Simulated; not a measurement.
# ScF6, revPBE: a self-consistent calculation at fixed positions

Program: an electronic-structure code (development build), plane waves with its own PAW datasets. The system is an isolated atom, molecule or cluster in a periodic box.

## Input

Lengths are in Å, energies in eV and positions fractional. Keys for the starting density, mixing and convergence are left out.

```yaml
crystal:
  lattice:
    - [12.962316, 0.0, 0.0]
    - [0.0, 12.962316, 0.0]
    - [0.0, 0.0, 12.962316]
  atoms:
    - { symbol: Sc, position: [0.5, 0.5, 0.5] }
    - { symbol: F, position: [0.6587122, 0.5, 0.5] }
    - { symbol: F, position: [0.5, 0.6587122, 0.5] }
    - { symbol: F, position: [0.3412878, 0.5, 0.5] }
    - { symbol: F, position: [0.5, 0.3412878, 0.5] }
    - { symbol: F, position: [0.5, 0.5, 0.6587122] }
    - { symbol: F, position: [0.5, 0.5, 0.3412878] }
  symmetry: { detect: false, time_reversal: true }
kpoints:
  mp_grid: { grid: [1, 1, 1], shift: [0.0, 0.0, 0.0] }
magnetization:
  spin_polarized: false
scf:
  occupations: { method: fermi_dirac, width: 0.0281 }
  lower_state_search: "off"
hamiltonian:
  pseudopotentials: { kind: paw }
  xc: revpbe
total_charge: -1
basis:
  ecutwfc: 420
```

## Result

- Free energy: -7002.2743 eV per cell, -1000.3249 eV per atom (its zero depends on the PAW datasets)
- Energy extrapolated to zero smearing: -7002.2205 eV per cell
- Valence electrons: 54
- k-points at the start of the run: 1
- Spin: not polarised

Electrons near each atom are the smooth valence density's integral over a sphere (radii in Å: Sc 1.40, F 0.96). The spheres may overlap, only waves up to 11 Å⁻¹ are summed, and the values aren't ionic charges.

| Atom | Electrons |
|---|---|
| Sc 1 | 9.94 |
| F 2 | 6.56 |
| F 3 | 6.56 |
| F 4 | 6.56 |
| F 5 | 6.56 |
| F 6 | 6.56 |
| F 7 | 6.56 |

Long-wave Fourier components of the smooth valence density, as its integral over the cell times exp(-iG·r), in electrons:

| h k l | d, Å | Re | Im |
|---|---|---|---|
| 0 0 1 | 12.962 | -46.3 | 0.00 |
| 0 1 0 | 12.962 | -46.3 | 0.00 |
| 1 0 0 | 12.962 | -46.3 | 0.00 |
| 0 1 1 | 9.166 | 38.9 | 0.00 |
| 0 1 -1 | 9.166 | 38.9 | 0.00 |
| 1 0 1 | 9.166 | 38.9 | 0.00 |
| 1 0 -1 | 9.166 | 38.9 | 0.00 |
| 1 1 0 | 9.166 | 38.9 | 0.00 |
| 1 -1 0 | 9.166 | 38.9 | 0.00 |
| 1 1 1 | 7.484 | -31.7 | 0.00 |
| 1 1 -1 | 7.484 | -31.7 | 0.00 |
| 1 -1 1 | 7.484 | -31.7 | 0.00 |
| 1 -1 -1 | 7.484 | -31.7 | 0.00 |
| 0 0 2 | 6.481 | 30.6 | 0.00 |

This state isn't known to be the ground state.
